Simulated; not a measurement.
# Rb2Gd2S4, PBE: a self-consistent calculation at fixed positions

Program: an electronic-structure code (development build), plane waves with its own PAW datasets. The cell matches entry 4004090 of the Crystallography Open Database, at 1.045 times its volume per atom.

## Input

Lengths are in Å, energies in eV and positions fractional. Keys for the starting density, mixing and convergence are left out.

```yaml
crystal:
  lattice:
    - [0.0, 2.40076188, 15.47613447]
    - [4.15821644, 0.0, 0.0]
    - [0.0, -2.40075173, 7.73806723]
  atoms:
    - { symbol: Rb, position: [0.0, 0.0, 0.0] }
    - { symbol: Rb, position: [0.5, 0.5, 0.0] }
    - { symbol: Gd, position: [0.0, 0.5, 0.5], spin: 7.0 }
    - { symbol: Gd, position: [0.5, 0.0, 0.5], spin: -7.0 }
    - { symbol: S, position: [0.2324, 0.0, 0.2324] }
    - { symbol: S, position: [0.7324, 0.5, 0.2324] }
    - { symbol: S, position: [0.2676, 0.5, 0.7676] }
    - { symbol: S, position: [0.7676, 0.0, 0.7676] }
kpoints:
  mp_grid: { grid: [3, 4, 5], shift: [0.0, 0.5, 0.0] }
magnetization:
  spin_polarized: true
scf:
  occupations: { method: fermi_dirac }
hamiltonian:
  pseudopotentials: { kind: paw }
  xc: pbe
basis:
  ecutwfc: 420
```

## Result

- Free energy: -28822.3036 eV per cell, -3602.7879 eV per atom (its zero depends on the PAW datasets)
- Energy extrapolated to zero smearing: -28822.3034 eV per cell
- Valence electrons: 78
- k-points at the start of the run: 16
- Spin: collinear
- Total spin moment of the cell: about 0.0 μB

Electrons near each atom are the smooth valence density's integral over a sphere (radii in Å: Rb 1.40, Gd 1.40, S 1.32). The spheres may overlap, only waves up to 11 Å⁻¹ are summed, and the values aren't ionic charges. The spin moments are the program's own, from other spheres that don't overlap.

| Atom | Electrons | Spin moment, μB |
|---|---|---|
| Rb 1 | 7.47 | 0.00 |
| Rb 2 | 7.47 | 0.00 |
| Gd 3 | 15.59 | 6.90 |
| Gd 4 | 15.59 | -6.90 |
| S 5 | 5.35 | 0.00 |
| S 6 | 5.35 | 0.00 |
| S 7 | 5.35 | 0.00 |
| S 8 | 5.35 | 0.00 |

Long-wave Fourier components of the smooth valence density, as its integral over the cell times exp(-iG·r), in electrons:

| h k l | d, Å | Re | Im |
|---|---|---|---|
| 2 0 1 | 7.738 | -23.9 | 0.00 |
| 4 0 2 | 3.869 | 23.6 | 0.00 |
| 0 0 1 | 3.559 | -11.8 | 0.00 |
| 1 1 0 | 3.559 | -11.8 | 0.00 |
| 1 -1 0 | 3.559 | -11.8 | 0.00 |
| 2 0 0 | 3.439 | 19.9 | 0.00 |
| 1 1 1 | 3.439 | 19.9 | 0.00 |
| 1 -1 1 | 3.439 | 19.9 | 0.00 |
| 2 0 2 | 3.060 | 39.8 | 0.00 |
| 3 1 1 | 3.060 | 39.8 | 0.00 |
| 3 -1 1 | 3.060 | 39.8 | 0.00 |
| 4 0 1 | 2.845 | -6.97 | 0.00 |
| 3 1 2 | 2.845 | -6.97 | 0.00 |
| 3 -1 2 | 2.845 | -6.97 | 0.00 |

This state isn't known to be the ground state.
